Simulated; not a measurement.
# Pd2Bi2, a composed functional: a self-consistent calculation at fixed positions

Program: an electronic-structure code (development build), plane waves with its own PAW datasets. The cell is a known structure type with other elements put in, at an estimated volume. It was generated, and needn't be a real material.

## Input

Lengths are in Å, energies in eV and positions fractional. Keys for the starting density, mixing and convergence are left out.

```yaml
crystal:
  lattice:
    - [4.26344685, 0.0, 0.0]
    - [-2.13172293, 3.69225328, 0.0]
    - [0.0, 0.0, 5.42440887]
  atoms:
    - { symbol: Pd, position: [0.0, 0.0, 0.0] }
    - { symbol: Pd, position: [0.0, 0.0, 0.5] }
    - { symbol: Bi, position: [0.33333, 0.66667, 0.25] }
    - { symbol: Bi, position: [0.66666, 0.33333, 0.75] }
kpoints:
  mp_grid: { grid: [5, 5, 4], shift: [0.0, 0.0, 0.5] }
magnetization:
  spin_polarized: false
scf:
  occupations: { method: methfessel_paxton, width: 0.1182 }
  lower_state_search: "off"
hamiltonian:
  pseudopotentials: { kind: paw }
  xc: { exchange: { rpw86: 0.53, rpbe: 0.47 }, correlation: pbe }
basis:
  ecutwfc: 420
```

## Result

- Free energy: -38899.6781 eV per cell, -9724.9195 eV per atom (its zero depends on the PAW datasets)
- Energy extrapolated to zero smearing: -38899.6758 eV per cell
- Valence electrons: 66
- k-points at the start of the run: 10
- Spin: not polarised

Electrons near each atom are the smooth valence density's integral over a sphere (radii in Å: Pd 1.40, Bi 1.40). The spheres may overlap, only waves up to 11 Å⁻¹ are summed, and the values aren't ionic charges.

| Atom | Electrons |
|---|---|
| Pd 1 | 17.48 |
| Pd 2 | 17.48 |
| Bi 3 | 12.91 |
| Bi 4 | 12.91 |

Long-wave Fourier components of the smooth valence density, as its integral over the cell times exp(-iG·r), in electrons:

| h k l | d, Å | Re | Im |
|---|---|---|---|
| 1 -1 0 | 3.692 | 17.3 | 0.00 |
| 1 0 0 | 3.692 | 17.3 | 0.00 |
| 0 1 0 | 3.692 | 17.3 | 0.00 |
| 0 1 1 | 3.052 | 13.9 | 0.00 |
| 0 1 -1 | 3.052 | -13.9 | 0.00 |
| 1 0 1 | 3.052 | -13.9 | 0.00 |
| 1 0 -1 | 3.052 | 13.9 | 0.00 |
| 1 -1 1 | 3.052 | 13.9 | 0.00 |
| 1 -1 -1 | 3.052 | -13.9 | 0.00 |
| 0 0 2 | 2.712 | 7.40 | 0.00 |
| 1 -1 2 | 2.186 | 21.9 | 0.00 |
| 1 -1 -2 | 2.186 | 21.9 | 0.00 |
| 0 1 2 | 2.186 | 21.9 | 0.00 |
| 0 1 -2 | 2.186 | 21.9 | 0.00 |

This state isn't known to be the ground state.
